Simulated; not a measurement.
# Sn2Eu, r2SCAN +U: a self-consistent calculation at fixed positions

Program: an electronic-structure code (development build), plane waves with its own PAW datasets. The cell is a known structure type with other elements put in, then strained and with its atoms displaced. It was generated, and needn't be a real material.

## Input

Lengths are in Å, energies in eV and positions fractional. Keys for the starting density, mixing and convergence are left out.

```yaml
crystal:
  lattice:
    - [2.39303, 3.945359, -0.023687]
    - [-2.368909, 3.931433, -0.089276]
    - [0.06823, -0.067846, 4.759757]
  atoms:
    - { symbol: Sn, position: [0.354093, 0.288814, 0.480215] }
    - { symbol: Sn, position: [0.652093, 0.671368, 0.534354] }
    - { symbol: Eu, position: [0.013307, 0.96617, 0.991297] }
kpoints:
  mp_grid: { grid: [5, 5, 4], shift: [0.0, 0.5, 0.0] }
magnetization:
  spin_polarized: false
scf:
  occupations: { method: fermi_dirac, width: 0.0581 }
hamiltonian:
  pseudopotentials: { kind: paw }
  xc: r2scan
  hubbard:
    projectors: all-electron-ortho-atomic
    sites: [{ species: Eu, l: f, u: 8.22, j: 0.89 }]
basis:
  ecutwfc: 500
```

## Result

- Free energy: -20850.7165 eV per cell, -6950.2388 eV per atom (its zero depends on the PAW datasets)
- Energy extrapolated to zero smearing: -20850.7042 eV per cell
- Valence electrons: 45
- k-points at the start of the run: 51
- Spin: not polarised

Electrons near each atom are the smooth valence density's integral over a sphere (radii in Å: Sn 1.40, Eu 1.40). The spheres may overlap, only waves up to 11 Å⁻¹ are summed, and the values aren't ionic charges.

| Atom | Electrons |
|---|---|
| Sn 1 | 12.45 |
| Sn 2 | 12.46 |
| Eu 3 | 14.46 |

Eigenvalues of the Hubbard occupation matrices (for one spin):

- Eu 3 4f: 0.00 0.01 0.01 0.01 1.00 1.00 1.00

Long-wave Fourier components of the smooth valence density, as its integral over the cell times exp(-iG·r), in electrons:

| h k l | d, Å | Re | Im |
|---|---|---|---|
| 0 0 1 | 4.757 | -8.78 | 1.70 |
| 1 0 0 | 4.086 | -0.29 | -0.76 |
| 0 1 0 | 4.062 | 4.24 | 1.58 |
| 1 1 0 | 3.937 | 0.75 | 0.35 |
| 0 1 -1 | 3.150 | 18.3 | 3.02 |
| 1 0 1 | 3.114 | 17.2 | -0.77 |
| 1 0 -1 | 3.085 | 21.5 | -1.02 |
| 1 1 -1 | 3.077 | 15.9 | 1.67 |
| 0 1 1 | 3.031 | 12.3 | 2.76 |
| 1 1 1 | 2.991 | 20.1 | 2.36 |
| 1 -1 0 | 2.380 | 19.5 | -3.97 |
| 0 0 2 | 2.378 | 19.4 | -0.31 |
| 2 1 0 | 2.305 | 19.5 | 1.39 |
| 1 2 0 | 2.292 | 18.5 | 5.14 |

This state isn't known to be the ground state.
